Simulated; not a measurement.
# NdNaK2F6, r2SCAN: a self-consistent calculation at fixed positions

Program: an electronic-structure code (development build), plane waves with its own PAW datasets. The cell is a known structure type with other elements put in, at an estimated volume. It was generated, and needn't be a real material.

## Input

Lengths are in Å, energies in eV and positions fractional. Keys for the starting density, mixing and convergence are left out.

```yaml
crystal:
  lattice:
    - [0.0, 4.56682718, 4.56682718]
    - [4.56682718, 0.0, 4.56682718]
    - [4.56682718, 4.56682718, 0.0]
  atoms:
    - { symbol: Nd, position: [0.0, 0.0, 0.0], spin: 3.0 }
    - { symbol: Na, position: [0.5, 0.5, 0.5] }
    - { symbol: K, position: [0.25, 0.25, 0.25] }
    - { symbol: K, position: [0.75, 0.75, 0.75] }
    - { symbol: F, position: [0.752910818, 0.247089182, 0.247089182] }
    - { symbol: F, position: [0.247089182, 0.752910818, 0.752910818] }
    - { symbol: F, position: [0.247089182, 0.752910818, 0.247089182] }
    - { symbol: F, position: [0.752910818, 0.247089182, 0.752910818] }
    - { symbol: F, position: [0.247089182, 0.247089182, 0.752910818] }
    - { symbol: F, position: [0.752910818, 0.752910818, 0.247089182] }
kpoints:
  mp_grid: { grid: [4, 4, 4], shift: [0.0, 0.0, 0.0] }
magnetization:
  spin_polarized: true
scf:
  occupations: { method: fermi_dirac, width: 0.0518 }
hamiltonian:
  pseudopotentials: { kind: paw }
  xc: r2scan
basis:
  ecutwfc: 500
```

## Result

- Free energy: -16794.5877 eV per cell, -1679.4588 eV per atom (its zero depends on the PAW datasets)
- Energy extrapolated to zero smearing: -16794.5877 eV per cell
- Valence electrons: 83
- k-points at the start of the run: 36 (the crystal's symmetry wasn't imposed)
- Spin: collinear
- Total spin moment of the cell: about 3.0 μB

Electrons near each atom are the smooth valence density's integral over a sphere (radii in Å: Nd 1.40, Na 1.40, K 1.40, F 0.96). The spheres may overlap, only waves up to 11 Å⁻¹ are summed, and the values aren't ionic charges. The spin moments are the program's own, from other spheres that don't overlap.

| Atom | Electrons | Spin moment, μB |
|---|---|---|
| Nd 1 | 11.60 | 2.89 |
| Na 2 | 8.39 | 0.00 |
| K 3 | 7.77 | 0.00 |
| K 4 | 7.77 | 0.00 |
| F 5 | 6.73 | -0.01 |
| F 6 | 6.73 | -0.01 |
| F 7 | 6.73 | -0.01 |
| F 8 | 6.73 | -0.01 |
| F 9 | 6.73 | -0.01 |
| F 10 | 6.73 | -0.01 |

Long-wave Fourier components of the smooth valence density, as its integral over the cell times exp(-iG·r), in electrons:

| h k l | d, Å | Re | Im |
|---|---|---|---|
| 0 0 1 | 5.273 | 3.17 | 0.00 |
| 0 1 0 | 5.273 | 3.17 | 0.00 |
| 1 0 0 | 5.273 | 3.17 | 0.00 |
| 1 1 1 | 5.273 | 3.17 | 0.00 |
| 0 1 1 | 4.567 | 16.9 | 0.00 |
| 1 0 1 | 4.567 | 16.9 | 0.00 |
| 1 1 0 | 4.567 | 16.9 | 0.00 |
| 0 1 -1 | 3.229 | 13.2 | 0.00 |
| 1 0 -1 | 3.229 | 13.2 | 0.00 |
| 1 1 2 | 3.229 | 13.2 | 0.00 |
| 1 -1 0 | 3.229 | 13.2 | 0.00 |
| 1 2 1 | 3.229 | 13.2 | 0.00 |
| 2 1 1 | 3.229 | 13.2 | 0.00 |
| 0 1 2 | 2.754 | -0.71 | 0.00 |

This state isn't known to be the ground state. An open f shell has many self-consistent states, and a run often ends in a higher one.
